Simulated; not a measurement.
# F12K4Mn4, PBE: a self-consistent calculation at fixed positions

Program: an electronic-structure code (development build), plane waves with its own PAW datasets. The cell is strained, with displaced atoms. It was generated, and needn't be a real material.

## Input

Lengths are in Å, energies in eV and positions fractional. Keys for the starting density, mixing and convergence are left out.

```yaml
crystal:
  lattice:
    - [4.065746, 4.160467, -4.070174]
    - [-4.037098, 4.142045, 4.080399]
    - [4.221359, 0.019436, 4.245223]
  atoms:
    - { symbol: F, position: [0.609091, 0.381583, 0.24997], spin: 0.0 }
    - { symbol: F, position: [0.153968, 0.885193, 0.235203], spin: 0.0 }
    - { symbol: F, position: [0.876668, 0.129428, 0.754956], spin: 0.0 }
    - { symbol: F, position: [0.379973, 0.61723, 0.73355], spin: 0.0 }
    - { symbol: F, position: [0.240532, 0.223718, 0.990579], spin: 0.0 }
    - { symbol: F, position: [0.746979, 0.770181, 0.988197], spin: 0.0 }
    - { symbol: F, position: [0.498962, 0.017351, 0.477816], spin: 0.0 }
    - { symbol: F, position: [0.999288, 0.502488, 0.502711], spin: 0.0 }
    - { symbol: F, position: [0.613868, 0.356271, 0.767907], spin: 0.0 }
    - { symbol: F, position: [0.119672, 0.860801, 0.727001], spin: 0.0 }
    - { symbol: F, position: [0.867578, 0.120304, 0.25439], spin: 0.0 }
    - { symbol: F, position: [0.353502, 0.61911, 0.232441], spin: 0.0 }
    - { symbol: K, position: [0.22688, 0.23988, 0.532509], spin: 0.0 }
    - { symbol: K, position: [0.760846, 0.760425, 0.498352], spin: 0.0 }
    - { symbol: K, position: [0.49248, 0.993466, 0.009913], spin: 0.0 }
    - { symbol: K, position: [0.009619, 0.504354, 0.980015], spin: 0.0 }
    - { symbol: Mn, position: [0.013189, 0.021397, 0.998147], spin: 4.5 }
    - { symbol: Mn, position: [0.493471, 0.486504, 0.970513], spin: -4.5 }
    - { symbol: Mn, position: [0.7291, 0.275989, 0.492175], spin: 4.5 }
    - { symbol: Mn, position: [0.209971, 0.754773, 0.503016], spin: -4.5 }
kpoints:
  mp_grid: { grid: [3, 3, 3], shift: [0.0, 0.0, 0.5] }
magnetization:
  spin_polarized: true
scf:
  occupations: { method: gaussian, width: 0.011 }
hamiltonian:
  pseudopotentials: { kind: paw }
  xc: pbe
basis:
  ecutwfc: 420
```

## Result

- Free energy: -31462.5567 eV per cell, -1573.1278 eV per atom (its zero depends on the PAW datasets)
- Energy extrapolated to zero smearing: -31462.5567 eV per cell
- Valence electrons: 180
- k-points at the start of the run: 14
- Spin: collinear
- Total spin moment of the cell: about 0.0 μB

Electrons near each atom are the smooth valence density's integral over a sphere (radii in Å: F 0.96, K 1.40, Mn 1.40). The spheres may overlap, only waves up to 11 Å⁻¹ are summed, and the values aren't ionic charges. The spin moments are the program's own, from other spheres that don't overlap.

| Atom | Electrons | Spin moment, μB |
|---|---|---|
| F 1 | 6.74 | 0.03 |
| F 2 | 6.75 | -0.02 |
| F 3 | 6.72 | 0.07 |
| F 4 | 6.72 | -0.08 |
| F 5 | 6.80 | 0.04 |
| F 6 | 6.70 | -0.01 |
| F 7 | 6.71 | 0.02 |
| F 8 | 6.75 | -0.02 |
| F 9 | 6.78 | -0.01 |
| F 10 | 6.81 | -0.05 |
| F 11 | 6.71 | 0.07 |
| F 12 | 6.69 | -0.05 |
| K 13 | 7.84 | 0.00 |
| K 14 | 7.83 | 0.00 |
| K 15 | 7.84 | 0.00 |
| K 16 | 7.83 | 0.00 |
| Mn 17 | 14.70 | 3.69 |
| Mn 18 | 14.44 | -3.85 |
| Mn 19 | 14.41 | 3.91 |
| Mn 20 | 14.94 | -3.63 |

Long-wave Fourier components of the smooth valence density, as its integral over the cell times exp(-iG·r), in electrons:

| h k l | d, Å | Re | Im |
|---|---|---|---|
| 1 0 0 | 6.740 | 2.19 | -3.88 |
| 0 1 0 | 6.720 | 1.00 | -3.43 |
| 0 0 1 | 5.987 | 0.40 | 3.99 |
| 1 -1 0 | 5.746 | 0.05 | -6.94 |
| 0 1 1 | 4.489 | 3.23 | -6.99 |
| 1 0 1 | 4.480 | -2.57 | -0.94 |
| 1 0 -1 | 4.472 | -4.01 | -3.23 |
| 0 1 -1 | 4.451 | 1.35 | 1.57 |
| 1 -1 -1 | 4.158 | 46.3 | 1.93 |
| 1 1 0 | 4.151 | 46.8 | 2.90 |
| 1 -1 1 | 4.134 | 45.7 | 12.8 |
| 2 -1 0 | 3.483 | -2.88 | 3.46 |
| 1 -2 0 | 3.474 | 3.50 | 3.55 |
| 1 1 1 | 3.422 | -1.25 | -3.73 |

This state isn't known to be the ground state.
